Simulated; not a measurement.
# Cl6Br2, a composed functional: a self-consistent calculation at fixed positions

Program: an electronic-structure code (development build), plane waves with its own PAW datasets. The cell is a known structure type with other elements put in, at an estimated volume. It was generated, and needn't be a real material.

## Input

Lengths are in Å, energies in eV and positions fractional. Keys for the starting density, mixing and convergence are left out.

```yaml
crystal:
  lattice:
    - [3.233704, 4.444441, 0.0]
    - [3.233704, -4.444441, 0.0]
    - [0.0, 0.0, -8.060227]
  atoms:
    - { symbol: Cl, position: [0.1177, 0.8823, 0.032] }
    - { symbol: Cl, position: [0.8823, 0.1177, 0.532] }
    - { symbol: Cl, position: [0.5642, 0.4358, 0.7832] }
    - { symbol: Cl, position: [0.4358, 0.5642, 0.2832] }
    - { symbol: Cl, position: [0.2412, 0.7588, 0.6948] }
    - { symbol: Cl, position: [0.7588, 0.2412, 0.1948] }
    - { symbol: Br, position: [0.3415, 0.6585, 0.928] }
    - { symbol: Br, position: [0.6585, 0.3415, 0.428] }
kpoints:
  mp_grid: { grid: [4, 4, 3], shift: [0.0, 0.0, 0.5] }
magnetization:
  spin_polarized: false
scf:
  occupations: { method: methfessel_paxton, width: 0.0448 }
  lower_state_search: "off"
hamiltonian:
  pseudopotentials: { kind: paw }
  xc: { exchange: r2scan, correlation: pbe }
basis:
  ecutwfc: 500
```

## Result

- Free energy: -12084.6481 eV per cell, -1510.5810 eV per atom (its zero depends on the PAW datasets)
- Energy extrapolated to zero smearing: -12084.6481 eV per cell
- Valence electrons: 56
- k-points at the start of the run: 14
- Spin: not polarised

Electrons near each atom are the smooth valence density's integral over a sphere (radii in Å: Cl 1.28, Br 1.40). The spheres may overlap, only waves up to 11 Å⁻¹ are summed, and the values aren't ionic charges.

| Atom | Electrons |
|---|---|
| Cl 1 | 6.28 |
| Cl 2 | 6.28 |
| Cl 3 | 6.24 |
| Cl 4 | 6.24 |
| Cl 5 | 6.28 |
| Cl 6 | 6.28 |
| Br 7 | 6.37 |
| Br 8 | 6.37 |

Long-wave Fourier components of the smooth valence density, as its integral over the cell times exp(-iG·r), in electrons:

| h k l | d, Å | Re | Im |
|---|---|---|---|
| 0 1 0 | 5.230 | -6.83 | 0.00 |
| 1 0 0 | 5.230 | -6.83 | 0.00 |
| 1 -1 0 | 4.444 | -5.43 | 0.00 |
| 0 1 1 | 4.387 | -7.22 | 8.98 |
| 0 1 -1 | 4.387 | 7.22 | 8.98 |
| 1 0 1 | 4.387 | 7.22 | -8.98 |
| 1 0 -1 | 4.387 | -7.22 | -8.98 |
| 0 0 2 | 4.030 | -2.49 | 0.45 |
| 1 -1 1 | 3.892 | 2.63 | -4.08 |
| 1 -1 -1 | 3.892 | -2.63 | -4.08 |
| 1 1 0 | 3.234 | 28.3 | 0.00 |
| 0 1 2 | 3.192 | 9.10 | -7.65 |
| 0 1 -2 | 3.192 | 9.10 | 7.65 |
| 1 0 2 | 3.192 | 9.10 | -7.65 |

This state isn't known to be the ground state.
